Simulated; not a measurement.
# Cd2Ga4C4, PBE: a self-consistent calculation at fixed positions

Program: an electronic-structure code (development build), plane waves with its own PAW datasets. The cell is a known structure type with other elements put in, at an estimated volume. It was generated, and needn't be a real material.

## Input

Lengths are in Å, energies in eV and positions fractional. Keys for the starting density, mixing and convergence are left out.

```yaml
crystal:
  lattice:
    - [6.010498, 0.0, 0.0]
    - [0.0, 6.010498, 0.0]
    - [0.0, 0.0, 3.979055]
  atoms:
    - { symbol: Cd, position: [0.0, 0.0, 0.0] }
    - { symbol: Cd, position: [0.5, 0.5, 0.0] }
    - { symbol: Ga, position: [0.3626, 0.8626, 0.5] }
    - { symbol: Ga, position: [0.1374, 0.3626, 0.5] }
    - { symbol: Ga, position: [0.6374, 0.1374, 0.5] }
    - { symbol: Ga, position: [0.8626, 0.6374, 0.5] }
    - { symbol: C, position: [0.162, 0.662, 0.5] }
    - { symbol: C, position: [0.338, 0.162, 0.5] }
    - { symbol: C, position: [0.838, 0.338, 0.5] }
    - { symbol: C, position: [0.662, 0.838, 0.5] }
kpoints:
  mp_grid: { grid: [3, 3, 5], shift: [0.5, 0.5, 0.5] }
magnetization:
  spin_polarized: false
scf:
  occupations: { method: methfessel_paxton, width: 0.2378 }
  lower_state_search: "off"
hamiltonian:
  pseudopotentials: { kind: paw }
  xc: pbe
basis:
  ecutwfc: 420
```

## Result

- Free energy: -32628.6378 eV per cell, -3262.8638 eV per atom (its zero depends on the PAW datasets)
- Energy extrapolated to zero smearing: -32628.6312 eV per cell
- Valence electrons: 108
- k-points at the start of the run: 9
- Spin: not polarised

Electrons near each atom are the smooth valence density's integral over a sphere (radii in Å: Cd 1.40, Ga 1.40, C 1.06). The spheres may overlap, only waves up to 11 Å⁻¹ are summed, and the values aren't ionic charges.

| Atom | Electrons |
|---|---|
| Cd 1 | 18.58 |
| Cd 2 | 18.58 |
| Ga 3 | 13.70 |
| Ga 4 | 13.70 |
| Ga 5 | 13.70 |
| Ga 6 | 13.70 |
| C 7 | 4.25 |
| C 8 | 4.25 |
| C 9 | 4.25 |
| C 10 | 4.25 |

Long-wave Fourier components of the smooth valence density, as its integral over the cell times exp(-iG·r), in electrons:

| h k l | d, Å | Re | Im |
|---|---|---|---|
| 1 1 0 | 4.250 | 10.8 | 0.00 |
| 1 -1 0 | 4.250 | 10.8 | 0.00 |
| 0 0 1 | 3.979 | -22.6 | 0.00 |
| 0 2 0 | 3.005 | 16.7 | 0.00 |
| 2 0 0 | 3.005 | 16.7 | 0.00 |
| 1 1 1 | 2.905 | 44.0 | 0.00 |
| 1 1 -1 | 2.905 | 44.0 | 0.00 |
| 1 -1 1 | 2.905 | 44.0 | 0.00 |
| 1 -1 -1 | 2.905 | 44.0 | 0.00 |
| 1 2 0 | 2.688 | 18.7 | 0.00 |
| 1 -2 0 | 2.688 | -18.7 | 0.00 |
| 2 1 0 | 2.688 | -18.7 | 0.00 |
| 2 -1 0 | 2.688 | 18.7 | 0.00 |
| 0 2 1 | 2.398 | 30.7 | 0.00 |

This state isn't known to be the ground state.
